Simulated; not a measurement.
# Al3GaF6, a composed functional: a self-consistent calculation at fixed positions

Program: an electronic-structure code (development build), plane waves with its own PAW datasets. The cell is a known structure type with other elements put in, then strained and with its atoms displaced. It was generated, and needn't be a real material.

## Input

Lengths are in Å, energies in eV and positions fractional. Keys for the starting density, mixing and convergence are left out.

```yaml
crystal:
  lattice:
    - [0.032995, 4.139136, 4.011163]
    - [3.913864, 0.026746, 4.017412]
    - [3.943997, 4.175519, -0.003387]
  atoms:
    - { symbol: Al, position: [0.755441, 0.749084, 0.752125] }
    - { symbol: Al, position: [0.236391, 0.267888, 0.250267] }
    - { symbol: Al, position: [0.989158, 0.003484, 0.996985] }
    - { symbol: Ga, position: [0.495349, 0.501781, 0.50235] }
    - { symbol: F, position: [0.287083, 0.697151, 0.711437] }
    - { symbol: F, position: [0.715791, 0.276375, 0.711889] }
    - { symbol: F, position: [0.688753, 0.302642, 0.313535] }
    - { symbol: F, position: [0.292762, 0.720191, 0.293031] }
    - { symbol: F, position: [0.700318, 0.699689, 0.29784] }
    - { symbol: F, position: [0.294521, 0.292594, 0.706568] }
kpoints:
  mp_grid: { grid: [2, 2, 2], shift: [0, 0, 0] }
magnetization:
  spin_polarized: false
scf:
  occupations: { method: fermi_dirac }
hamiltonian:
  pseudopotentials: { kind: paw }
  xc:
    exchange: pbe
    correlation: pbe
    exx: { coeff: 0.221, omega: 0.218 }
basis:
  ecutwfc: 420
```

## Result

The hybrid ran on the mesh above. Its free energy and density were then corrected to a 4×4×4 mesh, by adding the change that a PBE run showed between the two meshes.

- Free energy: -10239.0177 eV per cell, -1023.9018 eV per atom (its zero depends on the PAW datasets)
- Valence electrons: 64
- k-points at the start of the run: 8
- Spin: not polarised

Electrons near each atom are the smooth valence density's integral over a sphere (radii in Å: Al 1.40, Ga 1.40, F 0.96). The spheres may overlap, only waves up to 11 Å⁻¹ are summed, and the values aren't ionic charges.

| Atom | Electrons |
|---|---|
| Al 1 | 1.50 |
| Al 2 | 1.51 |
| Al 3 | 1.67 |
| Ga 4 | 18.74 |
| F 5 | 6.96 |
| F 6 | 6.82 |
| F 7 | 7.03 |
| F 8 | 6.86 |
| F 9 | 6.93 |
| F 10 | 6.91 |

Long-wave Fourier components of the smooth valence density, as its integral over the cell times exp(-iG·r), in electrons:

| h k l | d, Å | Re | Im |
|---|---|---|---|
| 0 0 1 | 4.669 | -20.2 | 0.55 |
| 1 1 1 | 4.665 | -21.4 | 0.04 |
| 0 1 0 | 4.623 | -19.5 | -0.01 |
| 1 0 0 | 4.614 | -19.8 | -0.49 |
| 1 0 1 | 4.144 | 23.2 | 0.66 |
| 1 1 0 | 4.016 | 23.6 | 0.62 |
| 0 1 1 | 3.912 | 23.9 | 0.65 |
| 0 1 -1 | 2.887 | 1.88 | 0.27 |
| 2 1 1 | 2.880 | 2.68 | 1.28 |
| 1 1 2 | 2.867 | 3.21 | 1.13 |
| 1 -1 0 | 2.823 | 2.12 | 0.05 |
| 1 2 1 | 2.803 | 3.08 | -0.75 |
| 1 0 -1 | 2.801 | 2.94 | -1.29 |
| 1 0 2 | 2.490 | -7.23 | -0.11 |

This state isn't known to be the ground state.
